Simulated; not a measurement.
# LuPd2Ga2, r2SCAN: a self-consistent calculation at fixed positions

Program: an electronic-structure code (development build), plane waves with its own PAW datasets. The cell is a known structure type with other elements put in, at an estimated volume. It was generated, and needn't be a real material.

## Input

Lengths are in Å, energies in eV and positions fractional. Keys for the starting density, mixing and convergence are left out.

```yaml
crystal:
  lattice:
    - [0.0, 4.146663, 0.0]
    - [4.146663, 0.0, 0.0]
    - [2.073332, 2.073332, -4.877519]
  atoms:
    - { symbol: Lu, position: [0.0, 0.0, 0.0] }
    - { symbol: Pd, position: [0.75, 0.25, 0.5] }
    - { symbol: Pd, position: [0.25, 0.75, 0.5] }
    - { symbol: Ga, position: [0.375, 0.375, 0.25] }
    - { symbol: Ga, position: [0.625, 0.625, 0.75] }
kpoints:
  mp_grid: { grid: [5, 5, 4], shift: [0.5, 0.5, 0.0] }
magnetization:
  spin_polarized: false
scf:
  occupations: { method: gaussian, width: 0.0121 }
  lower_state_search: "off"
hamiltonian:
  pseudopotentials: { kind: paw }
  xc: r2scan
basis:
  ecutwfc: 500
```

## Result

- Free energy: -36299.2799 eV per cell, -7259.8560 eV per atom (its zero depends on the PAW datasets)
- Energy extrapolated to zero smearing: -36299.2795 eV per cell
- Valence electrons: 87
- k-points at the start of the run: 33
- Spin: not polarised

Electrons near each atom are the smooth valence density's integral over a sphere (radii in Å: Lu 1.40, Pd 1.40, Ga 1.40). The spheres may overlap, only waves up to 11 Å⁻¹ are summed, and the values aren't ionic charges.

| Atom | Electrons |
|---|---|
| Lu 1 | 22.79 |
| Pd 2 | 17.67 |
| Pd 3 | 17.67 |
| Ga 4 | 12.64 |
| Ga 5 | 12.64 |

Long-wave Fourier components of the smooth valence density, as its integral over the cell times exp(-iG·r), in electrons:

| h k l | d, Å | Re | Im |
|---|---|---|---|
| 0 0 1 | 4.878 | -9.16 | 0.00 |
| 0 1 0 | 3.816 | 4.85 | 0.00 |
| 0 1 1 | 3.816 | 4.84 | 0.00 |
| 1 0 0 | 3.816 | 4.85 | 0.00 |
| 1 0 1 | 3.816 | 4.84 | 0.00 |
| 1 1 1 | 2.932 | 11.9 | 0.00 |
| 1 -1 0 | 2.932 | 11.9 | 0.00 |
| 0 1 2 | 2.559 | 27.1 | 0.00 |
| 0 1 -1 | 2.559 | 27.2 | 0.00 |
| 1 0 2 | 2.559 | 27.1 | 0.00 |
| 1 0 -1 | 2.559 | 27.2 | 0.00 |
| 1 1 0 | 2.513 | 35.0 | 0.00 |
| 1 1 2 | 2.513 | 35.0 | 0.00 |
| 1 -1 1 | 2.513 | 35.0 | 0.00 |

This state isn't known to be the ground state.
